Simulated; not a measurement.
# LaN, Hartree-Fock: a self-consistent calculation at fixed positions

Program: an electronic-structure code (development build), plane waves with its own PAW datasets. The cell is a known structure type with other elements put in, at an estimated volume. It was generated, and needn't be a real material.

## Input

Lengths are in Å, energies in eV and positions fractional. Keys for the starting density, mixing and convergence are left out.

```yaml
crystal:
  lattice:
    - [0.0, 2.793848, 2.793848]
    - [2.793848, 0.0, 2.793848]
    - [2.793848, 2.793848, 0.0]
  atoms:
    - { symbol: La, position: [0.0, 0.0, 0.0] }
    - { symbol: "N", position: [0.5, 0.5, 0.5] }
kpoints:
  mp_grid: { grid: [3, 3, 3], shift: [0, 0, 0] }
magnetization:
  spin_polarized: false
scf:
  occupations: { method: fermi_dirac }
hamiltonian:
  pseudopotentials: { kind: paw }
  xc: hf
basis:
  ecutwfc: 420
```

## Result

The hybrid ran on the mesh above. Its free energy and density were then corrected to a 6×6×6 mesh, by adding the change that a PBE run showed between the two meshes.

- Free energy: -6559.1794 eV per cell, -3279.5897 eV per atom (its zero depends on the PAW datasets)
- Valence electrons: 16
- k-points at the start of the run: 4
- Spin: not polarised

Electrons near each atom are the smooth valence density's integral over a sphere (radii in Å: La 1.40, N 1.02). The spheres may overlap, only waves up to 11 Å⁻¹ are summed, and the values aren't ionic charges.

| Atom | Electrons |
|---|---|
| La 1 | 7.92 |
| N 2 | 4.75 |

Long-wave Fourier components of the smooth valence density, as its integral over the cell times exp(-iG·r), in electrons:

| h k l | d, Å | Re | Im |
|---|---|---|---|
| 1 1 1 | 3.226 | 0.54 | 0.00 |
| 0 0 1 | 3.226 | 0.54 | 0.00 |
| 0 1 0 | 3.226 | 0.54 | 0.00 |
| 1 0 0 | 3.226 | 0.54 | 0.00 |
| 0 1 1 | 2.794 | 6.88 | 0.00 |
| 1 0 1 | 2.794 | 6.88 | 0.00 |
| 1 1 0 | 2.794 | 6.88 | 0.00 |
| 1 1 2 | 1.976 | 3.20 | 0.00 |
| 1 -1 0 | 1.976 | 3.20 | 0.00 |
| 0 1 -1 | 1.976 | 3.20 | 0.00 |
| 1 0 -1 | 1.976 | 3.20 | 0.00 |
| 1 2 1 | 1.976 | 3.20 | 0.00 |
| 2 1 1 | 1.976 | 3.20 | 0.00 |
| 1 -1 1 | 1.685 | -0.66 | 0.00 |

This state isn't known to be the ground state.
